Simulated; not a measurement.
# NiV2Se4, r2SCAN: a self-consistent calculation at fixed positions

Program: an electronic-structure code (development build), plane waves with its own PAW datasets. The cell is strained, with displaced atoms. It was generated, and needn't be a real material.

## Input

Lengths are in Å, energies in eV and positions fractional. Keys for the starting density, mixing and convergence are left out.

```yaml
crystal:
  lattice:
    - [0.065306, 3.317018, 0.024271]
    - [2.989422, -1.600158, 0.026933]
    - [0.150639, -0.07579, -11.745297]
  atoms:
    - { symbol: Ni, position: [0.967583, 0.941333, 0.990881] }
    - { symbol: V, position: [0.951509, 0.879138, 0.739333] }
    - { symbol: V, position: [0.091963, 0.066927, 0.261368] }
    - { symbol: Se, position: [0.358946, 0.673777, 0.640275] }
    - { symbol: Se, position: [0.715227, 0.352025, 0.35841] }
    - { symbol: Se, position: [0.317134, 0.616982, 0.115221] }
    - { symbol: Se, position: [0.607563, 0.278484, 0.893827] }
kpoints:
  mp_grid: { grid: [6, 6, 2], shift: [0.5, 0.0, 0.5] }
magnetization:
  spin_polarized: false
scf:
  occupations: { method: gaussian, width: 0.0183 }
  lower_state_search: "off"
hamiltonian:
  pseudopotentials: { kind: paw }
  xc: r2scan
basis:
  ecutwfc: 500
```

## Result

- Free energy: -33593.2356 eV per cell, -4799.0337 eV per atom (its zero depends on the PAW datasets)
- Energy extrapolated to zero smearing: -33593.2344 eV per cell
- Valence electrons: 108
- k-points at the start of the run: 36
- Spin: not polarised

Electrons near each atom are the smooth valence density's integral over a sphere (radii in Å: Ni 1.38, V 1.40, Se 1.40). The spheres may overlap, only waves up to 11 Å⁻¹ are summed, and the values aren't ionic charges.

| Atom | Electrons |
|---|---|
| Ni 1 | 18.20 |
| V 2 | 12.82 |
| V 3 | 12.78 |
| Se 4 | 15.58 |
| Se 5 | 15.52 |
| Se 6 | 15.35 |
| Se 7 | 15.47 |

Long-wave Fourier components of the smooth valence density, as its integral over the cell times exp(-iG·r), in electrons:

| h k l | d, Å | Re | Im |
|---|---|---|---|
| 0 0 1 | 11.745 | 20.0 | 0.25 |
| 0 0 2 | 5.873 | -6.56 | 1.66 |
| 0 0 3 | 3.915 | 28.9 | 3.89 |
| 0 1 0 | 3.021 | 4.82 | 4.79 |
| 1 0 0 | 2.955 | 6.02 | -0.21 |
| 0 0 4 | 2.936 | -10.8 | 4.94 |
| 0 1 1 | 2.926 | -0.81 | 5.61 |
| 0 1 -1 | 2.925 | 23.4 | -3.30 |
| 1 0 -1 | 2.874 | 11.2 | 3.43 |
| 1 -1 0 | 2.859 | 8.94 | -4.54 |
| 1 0 1 | 2.858 | 4.86 | -4.39 |
| 1 -1 -1 | 2.786 | 11.4 | -3.89 |
| 1 -1 1 | 2.771 | 13.5 | -1.51 |
| 0 1 2 | 2.686 | 34.2 | 6.95 |

This state isn't known to be the ground state.
